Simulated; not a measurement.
# Li2O3Pr, PBEsol: a self-consistent calculation at fixed positions

Program: an electronic-structure code (development build), plane waves with its own PAW datasets. The cell is strained, with displaced atoms. It was generated, and needn't be a real material.

## Input

Lengths are in Å, energies in eV and positions fractional. Keys for the starting density, mixing and convergence are left out.

```yaml
crystal:
  lattice:
    - [-0.00579, 4.437452, -0.055966]
    - [4.735809, -2.22495, -0.001187]
    - [0.021294, 0.043918, -3.473935]
  atoms:
    - { symbol: Li, position: [0.649374, 0.321727, 0.483187] }
    - { symbol: Li, position: [0.384006, 0.686201, 0.50454] }
    - { symbol: O, position: [0.499123, 0.998245, 0.937171] }
    - { symbol: O, position: [0.773553, 0.715194, 0.458779] }
    - { symbol: O, position: [0.126737, 0.327, 0.401822] }
    - { symbol: Pr, position: [0.977282, 0.009863, 0.920296] }
kpoints:
  mp_grid: { grid: [5, 4, 5], shift: [0.5, 0.0, 0.5] }
magnetization:
  spin_polarized: false
scf:
  occupations: { method: fermi_dirac }
  lower_state_search: "off"
hamiltonian:
  pseudopotentials: { kind: paw }
  xc: pbesol
basis:
  ecutwfc: 420
```

## Result

- Free energy: -8937.2219 eV per cell, -1489.5370 eV per atom (its zero depends on the PAW datasets)
- Energy extrapolated to zero smearing: -8937.0782 eV per cell
- Valence electrons: 37
- k-points at the start of the run: 51
- Spin: not polarised

Electrons near each atom are the smooth valence density's integral over a sphere (radii in Å: Li 1.40, O 0.95, Pr 1.40). The spheres may overlap, only waves up to 11 Å⁻¹ are summed, and the values aren't ionic charges.

| Atom | Electrons |
|---|---|
| Li 1 | 3.21 |
| Li 2 | 4.43 |
| O 3 | 5.66 |
| O 4 | 5.71 |
| O 5 | 5.64 |
| Pr 6 | 10.77 |

Long-wave Fourier components of the smooth valence density, as its integral over the cell times exp(-iG·r), in electrons:

| h k l | d, Å | Re | Im |
|---|---|---|---|
| 0 1 0 | 4.733 | 8.65 | 0.08 |
| 1 -1 0 | 4.021 | 7.23 | 4.94 |
| 1 0 0 | 4.013 | 4.03 | 2.84 |
| 0 0 1 | 3.473 | -2.47 | 0.81 |
| 0 1 1 | 2.817 | 11.3 | 4.34 |
| 0 1 -1 | 2.784 | 13.6 | -6.80 |
| 1 0 1 | 2.663 | -1.23 | -2.44 |
| 1 -1 1 | 2.652 | -2.07 | -2.17 |
| 1 -1 -1 | 2.606 | -4.51 | 0.03 |
| 1 0 -1 | 2.590 | 0.27 | -0.06 |
| 1 -2 0 | 2.575 | -2.54 | -3.05 |
| 1 1 0 | 2.568 | -4.31 | -1.59 |
| 0 2 0 | 2.366 | -0.28 | 1.18 |
| 2 -1 0 | 2.218 | 14.2 | 5.02 |

This state isn't known to be the ground state.
